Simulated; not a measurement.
# Rh3Zr, ωPBEh: a self-consistent calculation at fixed positions

Program: an electronic-structure code (development build), plane waves with its own PAW datasets. The cell is a known structure type with other elements put in, then strained and with its atoms displaced. It was generated, and needn't be a real material.

## Input

Lengths are in Å, energies in eV and positions fractional. Keys for the starting density, mixing and convergence are left out.

```yaml
crystal:
  lattice:
    - [3.960425, 0.046289, 0.104216]
    - [0.046289, 3.875295, -0.025172]
    - [0.104216, -0.025172, 3.814345]
  atoms:
    - { symbol: Rh, position: [0.922793, 0.511647, 0.530131] }
    - { symbol: Rh, position: [0.475932, 0.989758, 0.453945] }
    - { symbol: Rh, position: [0.491648, 0.574865, 0.000595] }
    - { symbol: Zr, position: [0.979884, 0.02553, 0.03332] }
kpoints:
  mp_grid: { grid: [3, 3, 3], shift: [0, 0, 0] }
magnetization:
  spin_polarized: false
scf:
  occupations: { method: fermi_dirac }
hamiltonian:
  pseudopotentials: { kind: paw }
  xc: wpbeh
basis:
  ecutwfc: 420
```

## Result

The hybrid ran on the mesh above. Its free energy and density were then corrected to a 5×5×5 mesh, by adding the change that a PBE run showed between the two meshes.

- Free energy: -23394.0323 eV per cell, -5848.5081 eV per atom (its zero depends on the PAW datasets)
- Valence electrons: 63
- k-points at the start of the run: 14
- Spin: not polarised

Electrons near each atom are the smooth valence density's integral over a sphere (radii in Å: Rh 1.40, Zr 1.40). The spheres may overlap, only waves up to 11 Å⁻¹ are summed, and the values aren't ionic charges.

| Atom | Electrons |
|---|---|
| Rh 1 | 16.64 |
| Rh 2 | 16.72 |
| Rh 3 | 16.72 |
| Zr 4 | 10.38 |

Long-wave Fourier components of the smooth valence density, as its integral over the cell times exp(-iG·r), in electrons:

| h k l | d, Å | Re | Im |
|---|---|---|---|
| 1 0 0 | 3.955 | -6.57 | 4.37 |
| 0 1 0 | 3.874 | -3.89 | 6.33 |
| 0 0 1 | 3.810 | -4.61 | -2.87 |
| 1 0 1 | 2.821 | -5.23 | 0.43 |
| 1 1 0 | 2.802 | -4.49 | -10.5 |
| 0 1 -1 | 2.736 | -3.36 | 8.12 |
| 1 -1 0 | 2.735 | -4.65 | 0.34 |
| 0 1 1 | 2.698 | -3.60 | -3.32 |
| 1 0 -1 | 2.673 | -2.85 | -6.22 |
| 1 1 1 | 2.288 | 26.1 | 1.41 |
| 1 -1 1 | 2.273 | 25.7 | 10.1 |
| 1 1 -1 | 2.228 | 25.0 | 1.34 |
| 1 -1 -1 | 2.174 | 22.6 | 9.09 |
| 2 0 0 | 1.978 | 19.3 | 8.80 |

This state isn't known to be the ground state.
